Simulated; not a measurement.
# Ru4Te8, r2SCAN: a self-consistent calculation at fixed positions

Program: an electronic-structure code (development build), plane waves with its own PAW datasets. The cell is a slab in vacuum. It was generated, and needn't be a real material.

## Input

Lengths are in Å, energies in eV and positions fractional. Keys for the starting density, mixing and convergence are left out.

```yaml
crystal:
  lattice:
    - [6.263513, 0.0, 0.0]
    - [-0.059158, 6.221367, 0.0]
    - [0.0, 0.0, 22.53211812]
  atoms:
    - { symbol: Ru, position: [0.958491, 0.011249, 0.51856945] }
    - { symbol: Ru, position: [0.002891, 0.448211, 0.37723928] }
    - { symbol: Ru, position: [0.450524, 0.025761, 0.38075377] }
    - { symbol: Ru, position: [0.500399, 0.488256, 0.51981998] }
    - { symbol: Te, position: [0.347491, 0.3849, 0.62276072] }
    - { symbol: Te, position: [0.584461, 0.869563, 0.5553648] }
    - { symbol: Te, position: [0.115481, 0.64659, 0.48480653] }
    - { symbol: Te, position: [0.818205, 0.130294, 0.40754405] }
    - { symbol: Te, position: [0.604461, 0.680617, 0.40762465] }
    - { symbol: Te, position: [0.368792, 0.119371, 0.48060025] }
    - { symbol: Te, position: [0.822381, 0.336586, 0.55558939] }
    - { symbol: Te, position: [0.115518, 0.838862, 0.61006676] }
kpoints:
  mp_grid: { grid: [3, 3, 1], shift: [0.5, 0.0, 0.0] }
magnetization:
  spin_polarized: false
scf:
  occupations: { method: gaussian, width: 0.0797 }
  lower_state_search: "off"
hamiltonian:
  pseudopotentials: { kind: paw }
  xc: r2scan
efield:
  axis: 3
  dipole_correction: true
basis:
  ecutwfc: 500
```

## Result

- Free energy: -79513.5890 eV per cell, -6626.1324 eV per atom (its zero depends on the PAW datasets)
- Energy extrapolated to zero smearing: -79513.5752 eV per cell
- Valence electrons: 192
- k-points at the start of the run: 5
- Spin: not polarised

Electrons near each atom are the smooth valence density's integral over a sphere (radii in Å: Ru 1.40, Te 1.40). The spheres may overlap, only waves up to 11 Å⁻¹ are summed, and the values aren't ionic charges.

| Atom | Electrons |
|---|---|
| Ru 1 | 15.55 |
| Ru 2 | 14.96 |
| Ru 3 | 15.38 |
| Ru 4 | 15.52 |
| Te 5 | 14.01 |
| Te 6 | 14.26 |
| Te 7 | 14.16 |
| Te 8 | 14.33 |
| Te 9 | 14.14 |
| Te 10 | 14.38 |
| Te 11 | 14.38 |
| Te 12 | 14.05 |

Long-wave Fourier components of the smooth valence density, as its integral over the cell times exp(-iG·r), in electrons:

| h k l | d, Å | Re | Im |
|---|---|---|---|
| 0 0 1 | 22.532 | -165 | -6.86 |
| 0 0 2 | 11.266 | 100 | 8.09 |
| 0 0 3 | 7.511 | -28.5 | -1.40 |
| 1 0 0 | 6.263 | -7.51 | -0.16 |
| 0 1 0 | 6.221 | 5.01 | -3.96 |
| 1 0 1 | 6.034 | 19.7 | -0.55 |
| 1 0 -1 | 6.034 | -6.25 | -3.01 |
| 0 1 1 | 5.997 | -9.19 | -1.95 |
| 0 1 -1 | 5.997 | -1.91 | 6.82 |
| 0 0 4 | 5.633 | -18.1 | -11.0 |
| 1 0 2 | 5.474 | -21.5 | 2.89 |
| 1 0 -2 | 5.474 | 12.4 | 7.80 |
| 0 1 2 | 5.446 | 11.5 | 7.19 |
| 0 1 -2 | 5.446 | 1.01 | -5.43 |

This state isn't known to be the ground state.
